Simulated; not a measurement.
# Br5C2H2, BLYP: a self-consistent calculation at fixed positions

Program: an electronic-structure code (development build), plane waves with its own PAW datasets. The cell is a crystal's, with a point defect. It was generated, and needn't be a real material.

## Input

Lengths are in Å, energies in eV and positions fractional. Keys for the starting density, mixing and convergence are left out.

```yaml
crystal:
  lattice:
    - [6.396912, -0.051653, 0.0216]
    - [-3.243189, 5.591029, -0.031264]
    - [0.024472, -0.026771, 7.380431]
  atoms:
    - { symbol: Br, position: [0.702784, 0.643626, 0.001411] }
    - { symbol: Br, position: [0.056275, 0.699901, 0.509932] }
    - { symbol: Br, position: [0.284408, 0.346365, 0.507972] }
    - { symbol: Br, position: [0.949052, 0.300003, 0.982783] }
    - { symbol: Br, position: [0.649394, 0.943988, 0.491904] }
    - { symbol: C, position: [0.666391, 0.33774, 0.061584] }
    - { symbol: C, position: [0.338511, 0.660471, 0.603072] }
    - { symbol: H, position: [0.674595, 0.323403, 0.216098] }
    - { symbol: H, position: [0.333529, 0.668901, 0.731787] }
kpoints:
  mp_grid: { grid: [3, 3, 3], shift: [0.0, 0.0, 0.5] }
magnetization:
  spin_polarized: false
scf:
  occupations: { method: gaussian, width: 0.2106 }
  lower_state_search: "off"
hamiltonian:
  pseudopotentials: { kind: paw }
  xc: blyp
basis:
  ecutwfc: 420
```

## Result

- Free energy: -14505.9936 eV per cell, -1611.7771 eV per atom (its zero depends on the PAW datasets)
- Energy extrapolated to zero smearing: -14505.9364 eV per cell
- Valence electrons: 45
- k-points at the start of the run: 14
- Spin: not polarised

Electrons near each atom are the smooth valence density's integral over a sphere (radii in Å: Br 1.40, C 1.06, H 0.66). The spheres may overlap, only waves up to 11 Å⁻¹ are summed, and the values aren't ionic charges.

| Atom | Electrons |
|---|---|
| Br 1 | 6.11 |
| Br 2 | 6.03 |
| Br 3 | 6.07 |
| Br 4 | 6.04 |
| Br 5 | 6.02 |
| C 6 | 3.72 |
| C 7 | 3.95 |
| H 8 | 0.80 |
| H 9 | 1.07 |

Long-wave Fourier components of the smooth valence density, as its integral over the cell times exp(-iG·r), in electrons:

| h k l | d, Å | Re | Im |
|---|---|---|---|
| 0 0 1 | 7.380 | -5.47 | 1.79 |
| 1 -1 0 | 5.585 | -2.03 | 5.37 |
| 0 1 0 | 5.565 | -8.92 | 1.55 |
| 1 0 0 | 5.507 | 0.02 | 4.14 |
| 1 -1 1 | 4.473 | -2.73 | -5.78 |
| 0 1 -1 | 4.459 | -1.52 | -6.64 |
| 1 -1 -1 | 4.433 | 4.92 | -4.95 |
| 0 1 1 | 4.428 | -7.96 | -8.48 |
| 1 0 1 | 4.418 | 6.31 | 13.3 |
| 1 0 -1 | 4.409 | -1.93 | 12.2 |
| 0 0 2 | 3.690 | 20.0 | -4.83 |
| 1 -2 0 | 3.232 | -2.86 | 3.07 |
| 2 -1 0 | 3.198 | -0.51 | -2.47 |
| 1 1 0 | 3.187 | -0.37 | 1.57 |

This state isn't known to be the ground state.
